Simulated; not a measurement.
# In4Au2Eu2, r2SCAN: a self-consistent calculation at fixed positions

Program: an electronic-structure code (development build), plane waves with its own PAW datasets. The cell is strained, with displaced atoms. It was generated, and needn't be a real material.

## Input

Lengths are in Å, energies in eV and positions fractional. Keys for the starting density, mixing and convergence are left out.

```yaml
crystal:
  lattice:
    - [4.643151, -0.000534, 0.013174]
    - [2.322205, -5.419428, 0.066772]
    - [-0.021206, 0.082043, -7.432681]
  atoms:
    - { symbol: In, position: [0.38033, 0.266356, 0.911016] }
    - { symbol: In, position: [0.639866, 0.727404, 0.465263] }
    - { symbol: In, position: [0.659559, 0.719888, 0.058323] }
    - { symbol: In, position: [0.334081, 0.279908, 0.540547] }
    - { symbol: Au, position: [0.754755, 0.404689, 0.744616] }
    - { symbol: Au, position: [0.262653, 0.556132, 0.200216] }
    - { symbol: Eu, position: [0.095493, 0.867307, 0.776407] }
    - { symbol: Eu, position: [0.916704, 0.150876, 0.280225] }
kpoints:
  mp_grid: { grid: [4, 4, 3], shift: [0.5, 0.5, 0.5] }
magnetization:
  spin_polarized: false
scf:
  occupations: { method: fermi_dirac }
  lower_state_search: standard
hamiltonian:
  pseudopotentials: { kind: paw }
  xc: r2scan
basis:
  ecutwfc: 500
```

## Result

- Free energy: -66324.0030 eV per cell, -8290.5004 eV per atom (its zero depends on the PAW datasets)
- Energy extrapolated to zero smearing: -66323.8476 eV per cell
- Valence electrons: 124
- k-points at the start of the run: 24
- Spin: not polarised

Electrons near each atom are the smooth valence density's integral over a sphere (radii in Å: In 1.40, Au 1.40, Eu 1.40). The spheres may overlap, only waves up to 11 Å⁻¹ are summed, and the values aren't ionic charges.

| Atom | Electrons |
|---|---|
| In 1 | 11.70 |
| In 2 | 11.51 |
| In 3 | 11.60 |
| In 4 | 11.61 |
| Au 5 | 18.07 |
| Au 6 | 18.00 |
| Eu 7 | 14.75 |
| Eu 8 | 14.72 |

Long-wave Fourier components of the smooth valence density, as its integral over the cell times exp(-iG·r), in electrons:

| h k l | d, Å | Re | Im |
|---|---|---|---|
| 0 0 1 | 7.431 | 2.52 | 3.33 |
| 0 1 0 | 5.418 | -18.0 | -4.58 |
| 0 1 -1 | 4.425 | -10.9 | 3.82 |
| 0 1 1 | 4.333 | 4.05 | 8.07 |
| 1 1 0 | 4.268 | 10.7 | -1.02 |
| 1 0 0 | 4.268 | -3.28 | -0.14 |
| 1 1 -1 | 3.724 | -4.42 | 4.92 |
| 0 0 2 | 3.716 | -19.7 | 0.46 |
| 1 0 1 | 3.706 | -6.44 | -4.80 |
| 1 0 -1 | 3.695 | 4.87 | -3.61 |
| 1 1 1 | 3.679 | 10.6 | 8.36 |
| 0 1 -2 | 3.096 | -3.88 | -5.55 |
| 0 1 2 | 3.033 | 11.3 | 18.4 |
| 1 2 0 | 2.851 | 11.6 | -4.55 |

This state isn't known to be the ground state.
